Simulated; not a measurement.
# Ag4Y2, PBE with spin-orbit coupling: a self-consistent calculation at fixed positions

Program: an electronic-structure code (development build), plane waves with its own PAW datasets. The cell is a known structure type with other elements put in, at an estimated volume. It was generated, and needn't be a real material.

## Input

Lengths are in Å, energies in eV and positions fractional. Keys for the starting density, mixing and convergence are left out.

```yaml
crystal:
  lattice:
    - [-2.340106, 3.743193, 3.966991]
    - [4.680213, 0.0, 0.0]
    - [2.340106, 3.743193, -3.966991]
  atoms:
    - { symbol: Ag, position: [0.214, 0.162, 0.89] }
    - { symbol: Ag, position: [0.61, 0.162, 0.286] }
    - { symbol: Ag, position: [0.786, 0.838, 0.11] }
    - { symbol: Ag, position: [0.39, 0.838, 0.714] }
    - { symbol: "Y", position: [0.796, 0.546, 0.704] }
    - { symbol: "Y", position: [0.204, 0.454, 0.296] }
kpoints:
  mp_grid: { grid: [4, 5, 4], shift: [0.5, 0.5, 0.5] }
magnetization:
  noncollinear: true
  spin_orbit: true
scf:
  occupations: { method: fermi_dirac }
hamiltonian:
  pseudopotentials: { kind: paw_fr }
  xc: pbe
basis:
  ecutwfc: 420
```

## Result

- Free energy: -38072.0723 eV per cell, -6345.3454 eV per atom (its zero depends on the PAW datasets)
- Energy extrapolated to zero smearing: -38071.9917 eV per cell
- Valence electrons: 98
- k-points at the start of the run: 26
- Spin: spinor wavefunctions, with every site's spin moment under 0.01 μB

Electrons near each atom are the smooth valence density's integral over a sphere (radii in Å: Ag 1.40, Y 1.40). The spheres may overlap, only waves up to 11 Å⁻¹ are summed, and the values aren't ionic charges.

| Atom | Electrons |
|---|---|
| Ag 1 | 18.14 |
| Ag 2 | 18.14 |
| Ag 3 | 18.14 |
| Ag 4 | 18.14 |
| Y 5 | 8.71 |
| Y 6 | 8.71 |

Long-wave Fourier components of the smooth valence density, as the integral over the cell of the density times exp(-iG·r), in electrons:

| h k l | d, Å | Re | Im |
|---|---|---|---|
| 0 0 1 | 5.445 | 13.4 | 0.00 |
| 1 0 0 | 5.445 | -13.4 | 0.00 |
| 1 -1 -1 | 4.031 | 18.3 | 0.00 |
| 0 1 0 | 4.031 | 18.3 | 0.00 |
| 1 0 -1 | 3.967 | -15.3 | 0.00 |
| 1 0 1 | 3.743 | 33.1 | 0.00 |
| 0 1 -1 | 2.806 | 18.9 | 0.00 |
| 1 1 0 | 2.806 | -18.9 | 0.00 |
| 1 -1 -2 | 2.806 | 18.9 | 0.00 |
| 2 -1 -1 | 2.806 | -18.9 | 0.00 |
| 0 1 2 | 2.743 | 28.5 | 0.00 |
| 1 1 1 | 2.743 | 28.5 | 0.00 |
| 1 -1 1 | 2.743 | 28.5 | 0.00 |
| 2 -1 0 | 2.743 | 28.5 | 0.00 |

This state isn't known to be the ground state.
